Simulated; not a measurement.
# Cu4Zn2Si2S8, r2SCAN +U: a self-consistent calculation at fixed positions

Program: an electronic-structure code (development build), plane waves with its own PAW datasets. The cell is a slab in vacuum. It was generated, and needn't be a real material.

## Input

Lengths are in Å, energies in eV and positions fractional. Keys for the starting density, mixing and convergence are left out.

```yaml
crystal:
  lattice:
    - [6.320038, 0.0, 0.0]
    - [-0.025349, -6.117049, 0.0]
    - [0.0, 0.0, 16.381042]
  atoms:
    - { symbol: Cu, position: [0.170128, 0.624798, 0.279903] }
    - { symbol: Cu, position: [0.807749, 0.130016, 0.287658] }
    - { symbol: Cu, position: [0.171876, 0.650015, 0.056265] }
    - { symbol: Cu, position: [0.823052, 0.154971, 0.056913] }
    - { symbol: Zn, position: [0.339936, 0.141552, 0.168709] }
    - { symbol: Zn, position: [0.653425, 0.618724, 0.397039] }
    - { symbol: Si, position: [0.670428, 0.648238, 0.168256] }
    - { symbol: Si, position: [0.312183, 0.121865, 0.394452] }
    - { symbol: S, position: [0.359267, 0.51682, 0.167863] }
    - { symbol: S, position: [0.630813, 0.003723, 0.39964] }
    - { symbol: S, position: [0.665758, 0.992773, 0.171549] }
    - { symbol: S, position: [0.312634, 0.456718, 0.391448] }
    - { symbol: S, position: [0.15641, 0.02257, 0.288814] }
    - { symbol: S, position: [0.820808, 0.520361, 0.273124] }
    - { symbol: S, position: [0.171049, 0.031468, 0.05202] }
    - { symbol: S, position: [0.820599, 0.535539, 0.061186] }
kpoints:
  mp_grid: { grid: [3, 3, 1], shift: [0.0, 0.5, 0.0] }
magnetization:
  spin_polarized: false
scf:
  occupations: { method: gaussian, width: 0.1256 }
  lower_state_search: "off"
hamiltonian:
  pseudopotentials: { kind: paw }
  xc: r2scan
  hubbard:
    projectors: all-electron-ortho-atomic
    sites: [{ species: Cu, l: d, u_eff: 1.98 }]
basis:
  ecutwfc: 500
```

## Result

- Free energy: -41705.4715 eV per cell, -2606.5920 eV per atom (its zero depends on the PAW datasets)
- Energy extrapolated to zero smearing: -41705.4434 eV per cell
- Valence electrons: 156
- k-points at the start of the run: 5
- Spin: not polarised

Electrons near each atom are the smooth valence density's integral over a sphere (radii in Å: Cu 1.40, Zn 1.40, Si 1.40, S 1.32). The spheres may overlap, only waves up to 11 Å⁻¹ are summed, and the values aren't ionic charges.

| Atom | Electrons |
|---|---|
| Cu 1 | 18.72 |
| Cu 2 | 18.75 |
| Cu 3 | 18.46 |
| Cu 4 | 18.44 |
| Zn 5 | 11.54 |
| Zn 6 | 11.14 |
| Si 7 | 4.18 |
| Si 8 | 3.89 |
| S 9 | 5.60 |
| S 10 | 5.46 |
| S 11 | 5.64 |
| S 12 | 5.53 |
| S 13 | 5.55 |
| S 14 | 5.57 |
| S 15 | 5.31 |
| S 16 | 5.47 |

Eigenvalues of the Hubbard occupation matrices (for one spin):

- Cu 1 3d: 0.97 0.98 0.99 0.99 0.99
- Cu 2 3d: 0.96 0.98 0.98 0.99 0.99
- Cu 3 3d: 0.96 0.98 0.99 0.99 0.99
- Cu 4 3d: 0.95 0.98 0.99 0.99 0.99

Long-wave Fourier components of the smooth valence density, as its integral over the cell times exp(-iG·r), in electrons:

| h k l | d, Å | Re | Im |
|---|---|---|---|
| 0 0 1 | 16.381 | 27.8 | -106 |
| 0 0 2 | 8.191 | -14.0 | -8.91 |
| 1 0 0 | 6.320 | 15.0 | 0.66 |
| 0 1 0 | 6.117 | -1.20 | -2.18 |
| 1 0 1 | 5.896 | 18.2 | -15.6 |
| 1 0 -1 | 5.896 | 19.6 | -0.07 |
| 0 1 1 | 5.731 | 2.73 | -5.10 |
| 0 1 -1 | 5.731 | 8.27 | -5.17 |
| 0 0 3 | 5.460 | 33.1 | -22.8 |
| 1 0 2 | 5.004 | -9.97 | -2.65 |
| 1 0 -2 | 5.004 | 11.8 | 10.4 |
| 0 1 2 | 4.901 | -9.81 | -3.69 |
| 0 1 -2 | 4.901 | 4.47 | 11.2 |
| 1 -1 0 | 4.404 | -28.9 | 21.7 |

This state isn't known to be the ground state.
